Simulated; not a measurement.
# Ba2Mo2Cu2Se6, PBE: a self-consistent calculation at fixed positions

Program: an electronic-structure code (development build), plane waves with its own PAW datasets. The cell is a known structure type with other elements put in, then strained and with its atoms displaced. It was generated, and needn't be a real material.

## Input

Lengths are in Å, energies in eV and positions fractional. Keys for the starting density, mixing and convergence are left out.

```yaml
crystal:
  lattice:
    - [4.138319, -0.019493, 0.033441]
    - [2.101525, -6.62404, 0.01903]
    - [-0.085275, 0.003548, -10.172029]
  atoms:
    - { symbol: Ba, position: [0.761665, 0.498641, 0.753578] }
    - { symbol: Ba, position: [0.24175, 0.504818, 0.252268] }
    - { symbol: Mo, position: [0.996425, 0.00209, 0.000799] }
    - { symbol: Mo, position: [0.001933, 0.002341, 0.504807] }
    - { symbol: Cu, position: [0.473618, 0.071255, 0.745862] }
    - { symbol: Cu, position: [0.546309, 0.942743, 0.248798] }
    - { symbol: Se, position: [0.374712, 0.267777, 0.934742] }
    - { symbol: Se, position: [0.638651, 0.721722, 0.440638] }
    - { symbol: Se, position: [0.64399, 0.720657, 0.066529] }
    - { symbol: Se, position: [0.368482, 0.275999, 0.560656] }
    - { symbol: Se, position: [0.06373, 0.84575, 0.749238] }
    - { symbol: Se, position: [0.939703, 0.139382, 0.2498] }
kpoints:
  mp_grid: { grid: [5, 3, 2], shift: [0.0, 0.0, 0.5] }
magnetization:
  spin_polarized: false
scf:
  occupations: { method: fermi_dirac, width: 0.0419 }
  lower_state_search: "off"
hamiltonian:
  pseudopotentials: { kind: paw }
  xc: pbe
basis:
  ecutwfc: 420
```

## Result

- Free energy: -67882.9438 eV per cell, -5656.9120 eV per atom (its zero depends on the PAW datasets)
- Energy extrapolated to zero smearing: -67882.8968 eV per cell
- Valence electrons: 182
- k-points at the start of the run: 15
- Spin: not polarised

Electrons near each atom are the smooth valence density's integral over a sphere (radii in Å: Ba 1.40, Mo 1.40, Cu 1.40, Se 1.40). The spheres may overlap, only waves up to 11 Å⁻¹ are summed, and the values aren't ionic charges.

| Atom | Electrons |
|---|---|
| Ba 1 | 7.45 |
| Ba 2 | 7.45 |
| Mo 3 | 12.23 |
| Mo 4 | 12.25 |
| Cu 5 | 18.68 |
| Cu 6 | 18.66 |
| Se 7 | 15.10 |
| Se 8 | 15.05 |
| Se 9 | 15.06 |
| Se 10 | 15.09 |
| Se 11 | 15.15 |
| Se 12 | 15.16 |

Long-wave Fourier components of the smooth valence density, as its integral over the cell times exp(-iG·r), in electrons:

| h k l | d, Å | Re | Im |
|---|---|---|---|
| 0 0 1 | 10.171 | -0.76 | 0.33 |
| 0 1 0 | 6.614 | 50.0 | -0.95 |
| 0 1 -1 | 5.546 | -12.7 | 0.88 |
| 0 1 1 | 5.543 | 13.3 | -0.90 |
| 0 0 2 | 5.085 | -13.8 | -1.93 |
| 0 1 -2 | 4.033 | -21.9 | 1.64 |
| 0 1 2 | 4.030 | -19.6 | -1.47 |
| 1 1 0 | 3.960 | -23.0 | 4.58 |
| 1 0 0 | 3.938 | -21.4 | 3.20 |
| 1 1 -1 | 3.710 | 23.3 | -0.30 |
| 1 0 -1 | 3.692 | -20.8 | 1.89 |
| 1 1 1 | 3.670 | -23.0 | 0.63 |
| 1 0 1 | 3.654 | 21.7 | 0.32 |
| 0 0 3 | 3.390 | -1.51 | 0.72 |

This state isn't known to be the ground state.
